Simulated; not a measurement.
# Cs2Gd2Zn2Se6, a composed functional: a self-consistent calculation at fixed positions

Program: an electronic-structure code (development build), plane waves with its own PAW datasets. The cell is a known structure type with other elements put in, at an estimated volume. It was generated, and needn't be a real material.

## Input

Lengths are in Å, energies in eV and positions fractional. Keys for the starting density, mixing and convergence are left out.

```yaml
crystal:
  lattice:
    - [4.213896, 0.0, 0.0]
    - [2.106948, -7.974731, 0.0]
    - [0.0, 0.0, -11.163231]
  atoms:
    - { symbol: Cs, position: [0.7438, 0.5124, 0.75] }
    - { symbol: Cs, position: [0.2562, 0.4876, 0.25] }
    - { symbol: Gd, position: [0.0, 0.0, 0.0] }
    - { symbol: Gd, position: [0.0, 0.0, 0.5] }
    - { symbol: Zn, position: [0.46004, 0.07992, 0.75] }
    - { symbol: Zn, position: [0.53996, 0.92008, 0.25] }
    - { symbol: Se, position: [0.37618, 0.24764, 0.94159] }
    - { symbol: Se, position: [0.62382, 0.75236, 0.44159] }
    - { symbol: Se, position: [0.62382, 0.75236, 0.05841] }
    - { symbol: Se, position: [0.37618, 0.24764, 0.55841] }
    - { symbol: Se, position: [0.05888, 0.88224, 0.75] }
    - { symbol: Se, position: [0.94112, 0.11776, 0.25] }
kpoints:
  mp_grid: { grid: [5, 3, 2], shift: [0.0, 0.0, 0.0] }
magnetization:
  spin_polarized: false
scf:
  occupations: { method: gaussian, width: 0.0977 }
  lower_state_search: standard
hamiltonian:
  pseudopotentials: { kind: paw }
  xc: { exchange: r2scan, correlation: pbe }
basis:
  ecutwfc: 500
```

## Result

- Free energy: -69580.1095 eV per cell, -5798.3425 eV per atom (its zero depends on the PAW datasets)
- Energy extrapolated to zero smearing: -69580.0844 eV per cell
- Valence electrons: 174
- k-points at the start of the run: 16
- Spin: not polarised

Electrons near each atom are the smooth valence density's integral over a sphere (radii in Å: Cs 1.40, Gd 1.40, Zn 1.40, Se 1.40). The spheres may overlap, only waves up to 11 Å⁻¹ are summed, and the values aren't ionic charges.

| Atom | Electrons |
|---|---|
| Cs 1 | 6.71 |
| Cs 2 | 6.71 |
| Gd 3 | 15.67 |
| Gd 4 | 15.67 |
| Zn 5 | 11.16 |
| Zn 6 | 11.16 |
| Se 7 | 15.09 |
| Se 8 | 15.09 |
| Se 9 | 15.09 |
| Se 10 | 15.09 |
| Se 11 | 15.14 |
| Se 12 | 15.14 |

Long-wave Fourier components of the smooth valence density, as its integral over the cell times exp(-iG·r), in electrons:

| h k l | d, Å | Re | Im |
|---|---|---|---|
| 0 1 0 | 7.975 | 60.5 | 0.00 |
| 0 1 1 | 6.489 | 10.8 | 0.00 |
| 0 1 -1 | 6.489 | -10.8 | 0.00 |
| 0 0 2 | 5.582 | 9.96 | 0.00 |
| 0 1 2 | 4.573 | 1.21 | 0.00 |
| 0 1 -2 | 4.573 | 1.21 | 0.00 |
| 1 0 0 | 4.074 | -6.00 | 0.00 |
| 1 1 0 | 4.074 | -5.98 | 0.00 |
| 0 2 0 | 3.987 | -3.92 | 0.00 |
| 1 0 1 | 3.827 | 17.5 | 0.00 |
| 1 0 -1 | 3.827 | -17.5 | 0.00 |
| 1 1 1 | 3.827 | -17.5 | 0.00 |
| 1 1 -1 | 3.827 | 17.5 | 0.00 |
| 0 2 1 | 3.755 | -7.15 | 0.00 |

This state isn't known to be the ground state.
